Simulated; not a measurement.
# Si2Mo2PrC, r2SCAN: a self-consistent calculation at fixed positions

Program: an electronic-structure code (development build), plane waves with its own PAW datasets. The cell is strained, with displaced atoms. It was generated, and needn't be a real material.

## Input

Lengths are in Å, energies in eV and positions fractional. Keys for the starting density, mixing and convergence are left out.

```yaml
crystal:
  lattice:
    - [4.200509, 0.005756, -0.015692]
    - [0.005756, 4.183581, -0.00713]
    - [-0.020144, -0.009153, 5.356287]
  atoms:
    - { symbol: Si, position: [0.494839, 0.507517, 0.289638] }
    - { symbol: Si, position: [0.51828, 0.475421, 0.720734] }
    - { symbol: Mo, position: [0.982525, 0.491763, 0.005186], spin: 2.0 }
    - { symbol: Mo, position: [0.479055, 0.979023, 0.997249], spin: 2.0 }
    - { symbol: Pr, position: [0.996458, 0.979554, 0.504312], spin: 2.0 }
    - { symbol: C, position: [0.009201, 0.985742, 0.00234] }
kpoints:
  mp_grid: { grid: [4, 4, 4], shift: [0.5, 0.0, 0.0] }
magnetization:
  spin_polarized: true
scf:
  occupations: { method: fermi_dirac, width: 0.0608 }
hamiltonian:
  pseudopotentials: { kind: paw }
  xc: r2scan
basis:
  ecutwfc: 500
```

## Result

- Free energy: -18416.5678 eV per cell, -3069.4280 eV per atom (its zero depends on the PAW datasets)
- Energy extrapolated to zero smearing: -18416.5479 eV per cell
- Valence electrons: 53
- k-points at the start of the run: 32
- Spin: collinear
- Total spin moment of the cell: about 1.8 μB

Electrons near each atom are the smooth valence density's integral over a sphere (radii in Å: Si 1.40, Mo 1.40, Pr 1.40, C 1.06). The spheres may overlap, only waves up to 11 Å⁻¹ are summed, and the values aren't ionic charges. The spin moments are the program's own, from other spheres that don't overlap.

| Atom | Electrons | Spin moment, μB |
|---|---|---|
| Si 1 | 3.72 | -0.01 |
| Si 2 | 3.77 | -0.01 |
| Mo 3 | 13.03 | -0.09 |
| Mo 4 | 13.07 | -0.07 |
| Pr 5 | 10.48 | 1.96 |
| C 6 | 4.06 | -0.01 |

Long-wave Fourier components of the smooth valence density, as its integral over the cell times exp(-iG·r), in electrons:

| h k l | d, Å | Re | Im |
|---|---|---|---|
| 0 0 1 | 5.356 | 15.4 | 0.08 |
| 1 0 0 | 4.200 | 6.97 | -0.04 |
| 0 1 0 | 4.184 | 6.82 | 1.92 |
| 1 0 -1 | 3.317 | -3.04 | -0.21 |
| 0 1 -1 | 3.303 | -3.46 | -0.43 |
| 1 0 1 | 3.293 | -3.33 | -0.81 |
| 0 1 1 | 3.292 | -2.98 | 0.68 |
| 1 1 0 | 2.968 | -5.00 | -2.36 |
| 1 -1 0 | 2.960 | -5.40 | -1.62 |
| 0 0 2 | 2.678 | 18.9 | -0.42 |
| 1 1 -1 | 2.605 | -15.4 | -3.59 |
| 1 -1 -1 | 2.594 | -15.9 | -0.40 |
| 1 1 1 | 2.588 | -15.3 | -3.16 |
| 1 -1 1 | 2.588 | -15.4 | -0.04 |

This state isn't known to be the ground state. An open f shell has many self-consistent states, and a run often ends in a higher one.
